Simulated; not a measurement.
# ClAg, r2SCAN: a self-consistent calculation at fixed positions

Program: an electronic-structure code (development build), plane waves with its own PAW datasets. The cell is a known structure type with other elements put in, at an estimated volume. It was generated, and needn't be a real material.

## Input

Lengths are in Å, energies in eV and positions fractional. Keys for the starting density, mixing and convergence are left out.

```yaml
crystal:
  lattice:
    - [0.0, 2.879289, 2.879289]
    - [2.879289, 0.0, 2.879289]
    - [2.879289, 2.879289, 0.0]
  atoms:
    - { symbol: Cl, position: [0.0, 0.0, 0.0] }
    - { symbol: Ag, position: [0.5, 0.5, 0.5] }
kpoints:
  mp_grid: { grid: [5, 5, 5], shift: [0.0, 0.0, 0.0] }
magnetization:
  spin_polarized: false
scf:
  occupations: { method: fermi_dirac, width: 0.0575 }
  lower_state_search: "off"
hamiltonian:
  pseudopotentials: { kind: paw }
  xc: r2scan
basis:
  ecutwfc: 500
```

## Result

- Free energy: -8688.6693 eV per cell, -4344.3346 eV per atom (its zero depends on the PAW datasets)
- Energy extrapolated to zero smearing: -8688.6693 eV per cell
- Valence electrons: 26
- k-points at the start of the run: 10
- Spin: not polarised

Electrons near each atom are the smooth valence density's integral over a sphere (radii in Å: Cl 1.28, Ag 1.40). The spheres may overlap, only waves up to 11 Å⁻¹ are summed, and the values aren't ionic charges.

| Atom | Electrons |
|---|---|
| Cl 1 | 6.17 |
| Ag 2 | 17.78 |

Long-wave Fourier components of the smooth valence density, as its integral over the cell times exp(-iG·r), in electrons:

| h k l | d, Å | Re | Im |
|---|---|---|---|
| 0 1 0 | 3.325 | -9.55 | 0.00 |
| 1 0 0 | 3.325 | -9.55 | 0.00 |
| 0 0 1 | 3.325 | -9.55 | 0.00 |
| 1 1 1 | 3.325 | -9.55 | 0.00 |
| 0 1 1 | 2.879 | 15.6 | 0.00 |
| 1 0 1 | 2.879 | 15.6 | 0.00 |
| 1 1 0 | 2.879 | 15.6 | 0.00 |
| 1 -1 0 | 2.036 | 10.2 | 0.00 |
| 0 1 -1 | 2.036 | 10.2 | 0.00 |
| 1 0 -1 | 2.036 | 10.2 | 0.00 |
| 1 2 1 | 2.036 | 10.2 | 0.00 |
| 2 1 1 | 2.036 | 10.2 | 0.00 |
| 1 1 2 | 2.036 | 10.2 | 0.00 |
| 1 -1 1 | 1.736 | -6.14 | 0.00 |

This state isn't known to be the ground state.
